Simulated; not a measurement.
# NdHo, PBE: a self-consistent calculation at fixed positions

Program: an electronic-structure code (development build), plane waves with its own PAW datasets. The cell is a known structure type with other elements put in, then strained and with its atoms displaced. It was generated, and needn't be a real material.

## Input

Lengths are in Å, energies in eV and positions fractional. Keys for the starting density, mixing and convergence are left out.

```yaml
crystal:
  lattice:
    - [-0.046042, 3.123571, 3.091364]
    - [3.11557, -0.061403, 3.106726]
    - [3.05992, 3.083284, -0.005754]
  atoms:
    - { symbol: Nd, position: [0.006611, 0.010707, 0.998264] }
    - { symbol: Ho, position: [0.491324, 0.492131, 0.520612] }
kpoints:
  mp_grid: { grid: [5, 5, 5], shift: [0.5, 0.5, 0.5] }
magnetization:
  spin_polarized: false
scf:
  occupations: { method: fermi_dirac }
  lower_state_search: "off"
hamiltonian:
  pseudopotentials: { kind: paw }
  xc: pbe
basis:
  ecutwfc: 420
```

## Result

- Free energy: -18645.5364 eV per cell, -9322.7682 eV per atom (its zero depends on the PAW datasets)
- Energy extrapolated to zero smearing: -18645.0177 eV per cell
- Valence electrons: 35
- k-points at the start of the run: 63
- Spin: not polarised

Electrons near each atom are the smooth valence density's integral over a sphere (radii in Å: Nd 1.40, Ho 1.40). The spheres may overlap, only waves up to 11 Å⁻¹ are summed, and the values aren't ionic charges.

| Atom | Electrons |
|---|---|
| Nd 1 | 11.71 |
| Ho 2 | 19.14 |

Long-wave Fourier components of the smooth valence density, as its integral over the cell times exp(-iG·r), in electrons:

| h k l | d, Å | Re | Im |
|---|---|---|---|
| 0 1 0 | 3.648 | -7.17 | -1.31 |
| 1 0 0 | 3.624 | -7.15 | -1.18 |
| 0 0 1 | 3.563 | -7.03 | 2.05 |
| 1 1 1 | 3.554 | -7.19 | -0.40 |
| 1 0 1 | 3.133 | 20.7 | -1.25 |
| 0 1 1 | 3.110 | 20.5 | -1.49 |
| 1 1 0 | 3.102 | 20.4 | 0.70 |
| 1 -1 0 | 2.244 | 14.9 | 0.16 |
| 0 1 -1 | 2.212 | 14.4 | 1.56 |
| 1 2 1 | 2.199 | 14.4 | -0.41 |
| 2 1 1 | 2.197 | 14.4 | -0.25 |
| 1 0 -1 | 2.193 | 14.3 | 1.71 |
| 1 1 2 | 2.172 | 14.1 | -1.94 |
| 1 -1 1 | 1.907 | -6.03 | 1.23 |

This state isn't known to be the ground state.
